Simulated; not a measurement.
# Lu2Si2Au2, a composed functional: a self-consistent calculation at fixed positions

Program: an electronic-structure code (development build), plane waves with its own PAW datasets. The cell is a known structure type with other elements put in, at an estimated volume, with no exact symmetry. It was generated, and needn't be a real material.

## Input

Lengths are in Å, energies in eV and positions fractional. Keys for the starting density, mixing and convergence are left out.

```yaml
crystal:
  lattice:
    - [2.10255216, 3.63307402, -0.02588527]
    - [-2.10974846, 3.63722892, -0.03873798]
    - [0.0215394, -0.06252761, 7.09721579]
  atoms:
    - { symbol: Lu, position: [0.972244, 0.998104, 0.002314] }
    - { symbol: Lu, position: [0.951781, 0.039718, 0.411602] }
    - { symbol: Si, position: [0.365058, 0.318134, 0.294979] }
    - { symbol: Si, position: [0.331014, 0.447658, 0.707374] }
    - { symbol: Au, position: [0.630615, 0.738143, 0.259621] }
    - { symbol: Au, position: [0.610414, 0.657107, 0.817632] }
kpoints:
  mp_grid: { grid: [5, 5, 3], shift: [0.0, 0.5, 0.0] }
magnetization:
  spin_polarized: false
scf:
  occupations: { method: fermi_dirac }
  lower_state_search: "off"
hamiltonian:
  pseudopotentials: { kind: paw }
  xc: { exchange: b88, correlation: lyp }
basis:
  ecutwfc: 420
```

## Result

- Free energy: -57139.0970 eV per cell, -9523.1828 eV per atom (its zero depends on the PAW datasets)
- Energy extrapolated to zero smearing: -57139.0537 eV per cell
- Valence electrons: 96
- k-points at the start of the run: 38
- Spin: not polarised

Electrons near each atom are the smooth valence density's integral over a sphere (radii in Å: Lu 1.40, Si 1.40, Au 1.40). The spheres may overlap, only waves up to 11 Å⁻¹ are summed, and the values aren't ionic charges.

| Atom | Electrons |
|---|---|
| Lu 1 | 23.12 |
| Lu 2 | 23.53 |
| Si 3 | 4.35 |
| Si 4 | 4.42 |
| Au 5 | 18.54 |
| Au 6 | 18.45 |

Long-wave Fourier components of the smooth valence density, as the integral over the cell of the density times exp(-iG·r), in electrons:

| h k l | d, Å | Re | Im |
|---|---|---|---|
| 0 0 1 | 7.096 | 7.75 | -13.9 |
| 0 1 0 | 3.648 | 26.7 | 18.2 |
| 1 0 0 | 3.642 | 15.2 | 24.8 |
| 1 1 0 | 3.635 | 26.7 | -15.6 |
| 0 0 2 | 3.548 | 2.31 | 28.1 |
| 0 1 -1 | 3.263 | 1.09 | 23.7 |
| 1 1 -1 | 3.259 | -0.22 | -1.12 |
| 1 0 -1 | 3.245 | -4.81 | 11.2 |
| 1 0 1 | 3.235 | 5.05 | -7.45 |
| 0 1 1 | 3.226 | 0.63 | -7.53 |
| 1 1 1 | 3.212 | 5.15 | -4.52 |
| 1 1 -2 | 2.562 | 21.9 | 4.25 |
| 0 1 -2 | 2.562 | 30.9 | -25.1 |
| 1 0 -2 | 2.546 | 43.6 | -11.9 |

This state isn't known to be the ground state.
